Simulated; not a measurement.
# Ru4Lu2, r2SCAN: a self-consistent calculation at fixed positions

Program: an electronic-structure code (development build), plane waves with its own PAW datasets. The cell is a known structure type with other elements put in, at an estimated volume. It was generated, and needn't be a real material.

## Input

Lengths are in Å, energies in eV and positions fractional. Keys for the starting density, mixing and convergence are left out.

```yaml
crystal:
  lattice:
    - [0.0, 3.724414, 3.724414]
    - [3.724414, 0.0, 3.724414]
    - [3.724414, 3.724414, 0.0]
  atoms:
    - { symbol: Ru, position: [0.625, 0.625, 0.625] }
    - { symbol: Ru, position: [0.125, 0.625, 0.625] }
    - { symbol: Ru, position: [0.625, 0.625, 0.125] }
    - { symbol: Ru, position: [0.625, 0.125, 0.625] }
    - { symbol: Lu, position: [0.0, 0.0, 0.0] }
    - { symbol: Lu, position: [0.25, 0.25, 0.25] }
kpoints:
  mp_grid: { grid: [4, 4, 4], shift: [0.0, 0.0, 0.0] }
magnetization:
  spin_polarized: false
scf:
  occupations: { method: fermi_dirac }
  lower_state_search: "off"
hamiltonian:
  pseudopotentials: { kind: paw }
  xc: r2scan
basis:
  ecutwfc: 500
```

## Result

- Free energy: -53052.4003 eV per cell, -8842.0667 eV per atom (its zero depends on the PAW datasets)
- Energy extrapolated to zero smearing: -53052.2806 eV per cell
- Valence electrons: 114
- k-points at the start of the run: 8
- Spin: not polarised

Electrons near each atom are the smooth valence density's integral over a sphere (radii in Å: Ru 1.40, Lu 1.40). The spheres may overlap, only waves up to 11 Å⁻¹ are summed, and the values aren't ionic charges.

| Atom | Electrons |
|---|---|
| Ru 1 | 15.33 |
| Ru 2 | 15.33 |
| Ru 3 | 15.33 |
| Ru 4 | 15.33 |
| Lu 5 | 22.96 |
| Lu 6 | 22.96 |

Long-wave Fourier components of the smooth valence density, as the integral over the cell of the density times exp(-iG·r), in electrons:

| h k l | d, Å | Re | Im |
|---|---|---|---|
| 0 0 1 | 4.301 | 2.86 | -2.86 |
| 0 1 0 | 4.301 | 2.86 | -2.86 |
| 1 0 0 | 4.301 | 2.86 | -2.86 |
| 1 1 1 | 4.301 | 2.86 | 2.86 |
| 1 2 1 | 2.634 | 31.5 | 0.00 |
| 2 1 1 | 2.634 | 31.5 | 0.00 |
| 0 1 -1 | 2.634 | 31.5 | 0.00 |
| 1 0 -1 | 2.634 | 31.5 | 0.00 |
| 1 1 2 | 2.634 | 31.5 | 0.00 |
| 1 -1 0 | 2.634 | 31.5 | 0.00 |
| 0 1 2 | 2.246 | 23.8 | 23.8 |
| 0 2 1 | 2.246 | 23.8 | 23.8 |
| 1 0 2 | 2.246 | 23.8 | 23.8 |
| 1 1 -1 | 2.246 | 23.8 | -23.8 |

This state isn't known to be the ground state.
